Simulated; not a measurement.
# LuAu2Si2, a composed functional: a self-consistent calculation at fixed positions

Program: an electronic-structure code (development build), plane waves with its own PAW datasets. The cell is a known structure type with other elements put in, then strained and with its atoms displaced. It was generated, and needn't be a real material.

## Input

Lengths are in Å, energies in eV and positions fractional. Keys for the starting density, mixing and convergence are left out.

```yaml
crystal:
  lattice:
    - [-0.015678, 4.279549, 0.006486]
    - [4.285188, -0.015678, 0.003125]
    - [2.131008, 2.124159, -5.165703]
  atoms:
    - { symbol: Lu, position: [0.030936, 0.961914, 0.007388] }
    - { symbol: Au, position: [0.745086, 0.26314, 0.490103] }
    - { symbol: Au, position: [0.252165, 0.729551, 0.502078] }
    - { symbol: Si, position: [0.319211, 0.356783, 0.334371] }
    - { symbol: Si, position: [0.619707, 0.66371, 0.703266] }
kpoints:
  mp_grid: { grid: [5, 5, 4], shift: [0.5, 0.5, 0.0] }
magnetization:
  spin_polarized: false
scf:
  occupations: { method: methfessel_paxton, width: 0.1223 }
  lower_state_search: "off"
hamiltonian:
  pseudopotentials: { kind: paw }
  xc: { exchange: { rpbe: 0.5, pbe: 0.5 }, correlation: pbe }
basis:
  ecutwfc: 420
```

## Result

- Free energy: -42325.0585 eV per cell, -8465.0117 eV per atom (its zero depends on the PAW datasets)
- Energy extrapolated to zero smearing: -42325.0582 eV per cell
- Valence electrons: 71
- k-points at the start of the run: 51
- Spin: not polarised

Electrons near each atom are the smooth valence density's integral over a sphere (radii in Å: Lu 1.40, Au 1.40, Si 1.40). The spheres may overlap, only waves up to 11 Å⁻¹ are summed, and the values aren't ionic charges.

| Atom | Electrons |
|---|---|
| Lu 1 | 22.68 |
| Au 2 | 18.37 |
| Au 3 | 18.42 |
| Si 4 | 4.26 |
| Si 5 | 3.80 |

Long-wave Fourier components of the smooth valence density, as its integral over the cell times exp(-iG·r), in electrons:

| h k l | d, Å | Re | Im |
|---|---|---|---|
| 0 0 1 | 5.170 | -12.4 | -1.54 |
| 0 1 0 | 3.961 | 13.8 | 4.74 |
| 1 0 0 | 3.958 | 16.3 | -4.25 |
| 0 1 1 | 3.957 | 19.1 | 4.25 |
| 1 0 1 | 3.950 | 18.7 | -4.79 |
| 1 -1 0 | 3.039 | -5.76 | -6.30 |
| 1 1 1 | 3.017 | -4.17 | -1.34 |
| 1 0 -1 | 2.688 | 16.8 | -1.90 |
| 0 1 -1 | 2.688 | 19.7 | 4.60 |
| 0 1 2 | 2.684 | 16.5 | 1.83 |
| 1 0 2 | 2.680 | 14.7 | -4.73 |
| 1 -1 -1 | 2.621 | 34.4 | -6.98 |
| 1 -1 1 | 2.619 | 33.5 | -7.18 |
| 1 1 0 | 2.609 | 35.4 | 1.30 |

This state isn't known to be the ground state.
